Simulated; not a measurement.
# Tm2As4Cu2, PBE: a self-consistent calculation at fixed positions

Program: an electronic-structure code (development build), plane waves with its own PAW datasets. The cell is strained, with displaced atoms. It was generated, and needn't be a real material.

## Input

Lengths are in Å, energies in eV and positions fractional. Keys for the starting density, mixing and convergence are left out.

```yaml
crystal:
  lattice:
    - [3.967441, -0.018764, -0.012409]
    - [-0.018764, 3.950106, 0.04064]
    - [-0.031483, 0.103108, 10.085657]
  atoms:
    - { symbol: Tm, position: [0.262761, 0.230359, 0.240623] }
    - { symbol: Tm, position: [0.723704, 0.748597, 0.758586] }
    - { symbol: As, position: [0.769709, 0.262081, 0.989233] }
    - { symbol: As, position: [0.216106, 0.753382, 0.999115] }
    - { symbol: As, position: [0.727216, 0.754983, 0.350083] }
    - { symbol: As, position: [0.271201, 0.232193, 0.667681] }
    - { symbol: Cu, position: [0.734552, 0.243671, 0.503771] }
    - { symbol: Cu, position: [0.255006, 0.744254, 0.493358] }
kpoints:
  mp_grid: { grid: [5, 5, 2], shift: [0.0, 0.0, 0.5] }
magnetization:
  spin_polarized: false
scf:
  occupations: { method: fermi_dirac }
  lower_state_search: "off"
hamiltonian:
  pseudopotentials: { kind: paw }
  xc: pbe
basis:
  ecutwfc: 420
```

## Result

- Free energy: -58503.0514 eV per cell, -7312.8814 eV per atom (its zero depends on the PAW datasets)
- Energy extrapolated to zero smearing: -58502.6719 eV per cell
- Valence electrons: 144
- k-points at the start of the run: 25
- Spin: not polarised

Electrons near each atom are the smooth valence density's integral over a sphere (radii in Å: Tm 1.40, As 1.40, Cu 1.40). The spheres may overlap, only waves up to 11 Å⁻¹ are summed, and the values aren't ionic charges.

| Atom | Electrons |
|---|---|
| Tm 1 | 20.82 |
| Tm 2 | 20.87 |
| As 3 | 13.95 |
| As 4 | 13.95 |
| As 5 | 14.26 |
| As 6 | 14.19 |
| Cu 7 | 18.57 |
| Cu 8 | 18.58 |

Long-wave Fourier components of the smooth valence density, as its integral over the cell times exp(-iG·r), in electrons:

| h k l | d, Å | Re | Im |
|---|---|---|---|
| 0 0 1 | 10.084 | -21.3 | 1.61 |
| 0 0 2 | 5.042 | 10.1 | 3.46 |
| 1 0 0 | 3.967 | -5.85 | -0.08 |
| 0 1 0 | 3.949 | 3.18 | 0.26 |
| 0 1 1 | 3.703 | -15.5 | -2.62 |
| 1 0 -1 | 3.700 | 24.8 | 0.46 |
| 1 0 1 | 3.684 | -10.1 | -2.32 |
| 0 1 -1 | 3.652 | 12.6 | 0.41 |
| 0 0 3 | 3.361 | 6.22 | -2.14 |
| 0 1 2 | 3.140 | -26.0 | 0.89 |
| 1 0 -2 | 3.127 | 28.1 | 2.39 |
| 1 0 2 | 3.109 | -14.7 | 2.12 |
| 0 1 -2 | 3.079 | 19.7 | 3.09 |
| 1 -1 0 | 2.812 | 1.44 | -3.01 |

This state isn't known to be the ground state.
